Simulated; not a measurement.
# Y2Tl2, RPBE: a self-consistent calculation at fixed positions

Program: an electronic-structure code (development build), plane waves with its own PAW datasets. The cell is strained, with displaced atoms. It was generated, and needn't be a real material.

## Input

Lengths are in Å, energies in eV and positions fractional. Keys for the starting density, mixing and convergence are left out.

```yaml
crystal:
  lattice:
    - [7.279258, -0.1957, -0.08178]
    - [-0.09785, 3.991555, -0.11587]
    - [-0.04089, -0.11587, 3.85033]
  atoms:
    - { symbol: "Y", position: [0.276656, 0.58119, 0.581542] }
    - { symbol: "Y", position: [0.771517, 0.543409, 0.524022] }
    - { symbol: Tl, position: [0.001177, 0.998187, 0.995453] }
    - { symbol: Tl, position: [0.527806, 0.035841, 0.964426] }
kpoints:
  mp_grid: { grid: [3, 5, 5], shift: [0.0, 0.0, 0.0] }
magnetization:
  spin_polarized: false
scf:
  occupations: { method: tetrahedron }
  lower_state_search: "off"
hamiltonian:
  pseudopotentials: { kind: paw }
  xc: rpbe
basis:
  ecutwfc: 420
```

## Result

- Free energy: -30629.9075 eV per cell, -7657.4769 eV per atom (its zero depends on the PAW datasets)
- Valence electrons: 48
- k-points at the start of the run: 38
- Spin: not polarised

Electrons near each atom are the smooth valence density's integral over a sphere (radii in Å: Y 1.40, Tl 1.40). The spheres may overlap, only waves up to 11 Å⁻¹ are summed, and the values aren't ionic charges.

| Atom | Electrons |
|---|---|
| Y 1 | 8.84 |
| Y 2 | 8.85 |
| Tl 3 | 11.41 |
| Tl 4 | 11.43 |

Long-wave Fourier components of the smooth valence density, as its integral over the cell times exp(-iG·r), in electrons:

| h k l | d, Å | Re | Im |
|---|---|---|---|
| 1 0 0 | 7.271 | -0.13 | 1.97 |
| 0 1 0 | 3.982 | 5.00 | 3.37 |
| 0 0 1 | 3.845 | 4.79 | 6.50 |
| 2 0 0 | 3.635 | 4.12 | 0.81 |
| 1 -1 0 | 3.572 | -1.24 | -0.90 |
| 1 0 -1 | 3.433 | -1.34 | 2.41 |
| 1 1 0 | 3.418 | 2.01 | 2.23 |
| 1 0 1 | 3.365 | 2.05 | -1.32 |
| 0 1 -1 | 2.853 | 22.1 | -3.51 |
| 2 -1 0 | 2.758 | 21.7 | -0.13 |
| 0 1 1 | 2.687 | 18.5 | -5.50 |
| 2 0 -1 | 2.674 | 19.9 | -3.28 |
| 1 -1 1 | 2.673 | -0.48 | -1.52 |
| 1 1 -1 | 2.638 | 1.50 | 3.18 |

This state isn't known to be the ground state.
